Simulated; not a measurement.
# Se4InP, a composed functional: a self-consistent calculation at fixed positions

Program: an electronic-structure code (development build), plane waves with its own PAW datasets. The cell is a known structure type with other elements put in, then strained and with its atoms displaced. It was generated, and needn't be a real material.

## Input

Lengths are in Å, energies in eV and positions fractional. Keys for the starting density, mixing and convergence are left out.

```yaml
crystal:
  lattice:
    - [-0.021324, 5.979449, -0.007243]
    - [6.043344, -0.021324, 0.019248]
    - [2.995506, 2.984896, -4.947086]
  atoms:
    - { symbol: Se, position: [0.335613, 0.404615, 0.799326] }
    - { symbol: Se, position: [0.526087, 0.037265, 0.353801] }
    - { symbol: Se, position: [0.937868, 0.829448, 0.721214] }
    - { symbol: Se, position: [0.171341, 0.63283, 0.304514] }
    - { symbol: In, position: [0.043354, 0.019608, 0.97015] }
    - { symbol: P, position: [0.279506, 0.77065, 0.47788] }
kpoints:
  mp_grid: { grid: [4, 4, 4], shift: [0.5, 0.5, 0.5] }
magnetization:
  spin_polarized: false
scf:
  occupations: { method: fermi_dirac }
  lower_state_search: "off"
hamiltonian:
  pseudopotentials: { kind: paw }
  xc: { exchange: { slater: 0.28, rpbe: 0.72 }, correlation: pbe }
basis:
  ecutwfc: 420
```

## Result

- Free energy: -28046.4755 eV per cell, -4674.4126 eV per atom (its zero depends on the PAW datasets)
- Energy extrapolated to zero smearing: -28046.4754 eV per cell
- Valence electrons: 82
- k-points at the start of the run: 32
- Spin: not polarised

Electrons near each atom are the smooth valence density's integral over a sphere (radii in Å: Se 1.40, In 1.40, P 1.39). The spheres may overlap, only waves up to 11 Å⁻¹ are summed, and the values aren't ionic charges.

| Atom | Electrons |
|---|---|
| Se 1 | 15.09 |
| Se 2 | 15.63 |
| Se 3 | 15.21 |
| Se 4 | 15.31 |
| In 5 | 11.48 |
| P 6 | 6.70 |

Long-wave Fourier components of the smooth valence density, as its integral over the cell times exp(-iG·r), in electrons:

| h k l | d, Å | Re | Im |
|---|---|---|---|
| 0 1 0 | 5.173 | 10.0 | 13.4 |
| 0 1 1 | 5.144 | 3.21 | -15.1 |
| 1 0 1 | 5.124 | 8.51 | 11.1 |
| 1 0 0 | 5.114 | 7.94 | -22.6 |
| 0 0 1 | 4.953 | -4.44 | 4.23 |
| 1 -1 0 | 4.266 | 2.90 | -1.81 |
| 1 1 1 | 4.235 | 2.18 | -0.94 |
| 1 -1 1 | 3.242 | 26.7 | 40.9 |
| 1 1 0 | 3.223 | 3.00 | 34.0 |
| 1 -1 -1 | 3.222 | 17.1 | -38.6 |
| 1 1 2 | 3.215 | -4.46 | -38.1 |
| 0 2 1 | 3.022 | -26.9 | -1.43 |
| 2 0 1 | 2.990 | -26.4 | 3.79 |
| 0 1 -1 | 2.905 | -3.19 | -3.42 |

This state isn't known to be the ground state.
